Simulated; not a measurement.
# H3LiEu, a composed functional: a self-consistent calculation at fixed positions

Program: an electronic-structure code (development build), plane waves with its own PAW datasets. The cell is a crystal's, with a point defect. It was generated, and needn't be a real material.

## Input

Lengths are in Å, energies in eV and positions fractional. Keys for the starting density, mixing and convergence are left out.

```yaml
crystal:
  lattice:
    - [3.67289, -0.015382, 0.013782]
    - [-0.015382, 3.755268, -0.075987]
    - [0.013782, -0.075987, 3.765513]
  atoms:
    - { symbol: H, position: [0.492759, 0.012091, 0.997293] }
    - { symbol: Li, position: [0.999956, 0.494579, 0.007542] }
    - { symbol: H, position: [0.016922, 0.002099, 0.485976] }
    - { symbol: H, position: [0.983195, 0.004112, 0.995162] }
    - { symbol: Eu, position: [0.502427, 0.503761, 0.507011] }
kpoints:
  mp_grid: { grid: [5, 5, 5], shift: [0.0, 0.5, 0.5] }
magnetization:
  spin_polarized: false
scf:
  occupations: { method: fermi_dirac }
  lower_state_search: "off"
hamiltonian:
  pseudopotentials: { kind: paw }
  xc:
    exchange: { pbe: { weight: 1.0, kappa: 0.75, mu: 0.2369 } }
    correlation: pbe
basis:
  ecutwfc: 420
```

## Result

- Free energy: -9028.2403 eV per cell, -1805.6481 eV per atom (its zero depends on the PAW datasets)
- Energy extrapolated to zero smearing: -9027.8362 eV per cell
- Valence electrons: 23
- k-points at the start of the run: 63
- Spin: not polarised

Electrons near each atom are the smooth valence density's integral over a sphere (radii in Å: H 0.66, Li 1.40, Eu 1.40). The spheres may overlap, only waves up to 11 Å⁻¹ are summed, and the values aren't ionic charges.

| Atom | Electrons |
|---|---|
| H 1 | 0.57 |
| Li 2 | 3.11 |
| H 3 | 0.58 |
| H 4 | 0.54 |
| Eu 5 | 14.87 |

Long-wave Fourier components of the smooth valence density, as its integral over the cell times exp(-iG·r), in electrons:

| h k l | d, Å | Re | Im |
|---|---|---|---|
| 0 0 1 | 3.763 | -8.58 | 0.39 |
| 0 1 0 | 3.753 | -11.2 | 0.10 |
| 1 0 0 | 3.673 | -8.42 | 0.12 |
| 0 1 -1 | 2.713 | 7.67 | 0.00 |
| 1 0 1 | 2.638 | 9.46 | -0.52 |
| 1 -1 0 | 2.635 | 7.42 | 0.06 |
| 1 0 -1 | 2.619 | 9.42 | 0.48 |
| 1 1 0 | 2.614 | 7.34 | -0.40 |
| 0 1 1 | 2.605 | 7.30 | -0.63 |
| 1 -1 1 | 2.193 | -8.84 | 0.38 |
| 1 1 -1 | 2.171 | -8.73 | 0.00 |
| 1 -1 -1 | 2.126 | -8.49 | -0.28 |
| 1 1 1 | 2.124 | -8.48 | 0.64 |
| 0 0 2 | 1.882 | 7.88 | -0.50 |

This state isn't known to be the ground state.
